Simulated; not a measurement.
# P8Cd4, PBE: a self-consistent calculation at fixed positions

Program: an electronic-structure code (development build), plane waves with its own PAW datasets. The cell matches entry 2106966 of the Crystallography Open Database, at 1.042 times its volume per atom.

## Input

Lengths are in Å, energies in eV and positions fractional. Keys for the starting density, mixing and convergence are left out.

```yaml
crystal:
  lattice:
    - [10.03690393, 0.0, 0.0]
    - [0.0, 5.4827855, 0.0]
    - [0.0, 0.0, 5.24250811]
  atoms:
    - { symbol: P, position: [0.9926, 0.2697, 0.9324] }
    - { symbol: P, position: [0.0074, 0.7303, 0.4324] }
    - { symbol: P, position: [0.5074, 0.7697, 0.4324] }
    - { symbol: P, position: [0.4926, 0.2303, 0.9324] }
    - { symbol: P, position: [0.1186, 0.4458, 0.585] }
    - { symbol: P, position: [0.8814, 0.5542, 0.085] }
    - { symbol: P, position: [0.3814, 0.9458, 0.085] }
    - { symbol: P, position: [0.6186, 0.0542, 0.585] }
    - { symbol: Cd, position: [0.1529, 0.1016, 0.2606] }
    - { symbol: Cd, position: [0.8471, 0.8984, 0.7606] }
    - { symbol: Cd, position: [0.3471, 0.6016, 0.7606] }
    - { symbol: Cd, position: [0.6529, 0.3984, 0.2606] }
kpoints:
  mp_grid: { grid: [2, 4, 4], shift: [0.5, 0.5, 0.5] }
magnetization:
  spin_polarized: false
scf:
  occupations: { method: fermi_dirac, width: 0.065 }
hamiltonian:
  pseudopotentials: { kind: paw }
  xc: pbe
basis:
  ecutwfc: 420
```

## Result

- Free energy: -39064.3344 eV per cell, -3255.3612 eV per atom (its zero depends on the PAW datasets)
- Energy extrapolated to zero smearing: -39064.3344 eV per cell
- Valence electrons: 120
- k-points at the start of the run: 4
- Spin: not polarised

Electrons near each atom are the smooth valence density's integral over a sphere (radii in Å: P 1.39, Cd 1.40). The spheres may overlap, only waves up to 11 Å⁻¹ are summed, and the values aren't ionic charges.

| Atom | Electrons |
|---|---|
| P 1 | 4.72 |
| P 2 | 4.72 |
| P 3 | 4.72 |
| P 4 | 4.72 |
| P 5 | 4.71 |
| P 6 | 4.71 |
| P 7 | 4.71 |
| P 8 | 4.71 |
| Cd 9 | 18.81 |
| Cd 10 | 18.81 |
| Cd 11 | 18.81 |
| Cd 12 | 18.81 |

Long-wave Fourier components of the smooth valence density, as its integral over the cell times exp(-iG·r), in electrons:

| h k l | d, Å | Re | Im |
|---|---|---|---|
| 2 0 0 | 5.019 | -8.45 | 0.00 |
| 1 1 0 | 4.812 | 20.0 | 0.00 |
| 1 -1 0 | 4.812 | 20.0 | 0.00 |
| 0 1 1 | 3.789 | -30.5 | -4.05 |
| 0 1 -1 | 3.789 | 30.5 | -4.05 |
| 2 1 0 | 3.702 | -36.4 | 0.00 |
| 2 -1 0 | 3.702 | 36.4 | 0.00 |
| 2 0 1 | 3.625 | -51.8 | 13.1 |
| 2 0 -1 | 3.625 | 51.8 | 13.1 |
| 1 1 1 | 3.545 | -42.2 | -2.75 |
| 1 1 -1 | 3.545 | 42.2 | -2.75 |
| 1 -1 1 | 3.545 | -42.2 | -2.75 |
| 1 -1 -1 | 3.545 | 42.2 | -2.75 |
| 2 1 1 | 3.024 | 14.0 | -7.06 |

This state isn't known to be the ground state.
